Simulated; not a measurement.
# Cr2S4Na2, r2SCAN +U: a self-consistent calculation at fixed positions

Program: an electronic-structure code (development build), plane waves with its own PAW datasets. The cell is a known structure type with other elements put in, at an estimated volume. It was generated, and needn't be a real material.

## Input

Lengths are in Å, energies in eV and positions fractional. Keys for the starting density, mixing and convergence are left out.

```yaml
crystal:
  lattice:
    - [1.67884383, 0.96928393, 7.03114514]
    - [-1.67884383, 2.9078417, 0.0]
    - [1.67884383, 4.84639947, -7.03114514]
  atoms:
    - { symbol: Cr, position: [0.0, 0.0, 0.0] }
    - { symbol: Cr, position: [0.5, 0.0, 0.5] }
    - { symbol: S, position: [0.22, 0.61, 0.39] }
    - { symbol: S, position: [0.72, 0.61, 0.89] }
    - { symbol: Na, position: [0.16, 0.83, 0.67] }
    - { symbol: Na, position: [0.66, 0.83, 0.17] }
    - { symbol: S, position: [0.3, 0.4, 0.1] }
    - { symbol: S, position: [0.8, 0.4, 0.6] }
kpoints:
  mp_grid: { grid: [4, 6, 3], shift: [0.0, 0.0, 0.0] }
magnetization:
  spin_polarized: true
scf:
  occupations: { method: fermi_dirac }
hamiltonian:
  pseudopotentials: { kind: paw }
  xc: r2scan
  hubbard:
    projectors: all-electron-ortho-atomic
    sites: [{ species: Cr, l: d, u_eff: 6.63 }]
basis:
  ecutwfc: 500
```

## Result

- Free energy: -13367.3567 eV per cell, -1670.9196 eV per atom (its zero depends on the PAW datasets)
- Energy extrapolated to zero smearing: -13367.3563 eV per cell
- Valence electrons: 70
- k-points at the start of the run: 28
- Spin: collinear
- Total spin moment of the cell: about 6.0 μB

Electrons near each atom are the smooth valence density's integral over a sphere (radii in Å: Cr 1.40, S 1.32, Na 1.40). The spheres may overlap, only waves up to 11 Å⁻¹ are summed, and the values aren't ionic charges. The spin moments are the program's own, from other spheres that don't overlap.

| Atom | Electrons | Spin moment, μB |
|---|---|---|
| Cr 1 | 13.69 | 3.00 |
| Cr 2 | 13.69 | 3.00 |
| S 3 | 5.65 | -0.18 |
| S 4 | 5.65 | -0.18 |
| Na 5 | 8.27 | 0.00 |
| Na 6 | 8.27 | 0.00 |
| S 7 | 5.56 | -0.18 |
| S 8 | 5.56 | -0.18 |

Long-wave Fourier components of the smooth valence density, as the integral over the cell of the density times exp(-iG·r), in electrons:

| h k l | d, Å | Re | Im |
|---|---|---|---|
| 1 0 -1 | 7.031 | 17.3 | -1.88 |
| 2 0 -2 | 3.516 | 25.0 | 3.55 |
| 1 0 1 | 2.881 | 16.5 | 11.8 |
| 0 1 0 | 2.881 | 16.5 | 11.8 |
| 0 1 2 | 2.881 | 16.5 | -11.8 |
| 0 0 2 | 2.803 | 13.4 | -10.8 |
| 1 -1 -1 | 2.803 | 13.4 | 10.8 |
| 1 1 1 | 2.803 | 13.4 | 10.8 |
| 2 0 0 | 2.546 | 4.73 | -10.4 |
| 1 1 -1 | 2.546 | 4.73 | -10.4 |
| 1 -1 -3 | 2.546 | 4.73 | -10.4 |
| 2 -1 -2 | 2.394 | 29.0 | -10.7 |
| 2 1 0 | 2.394 | 29.0 | -10.7 |
| 1 0 -3 | 2.394 | 29.0 | -10.7 |

This state isn't known to be the ground state.
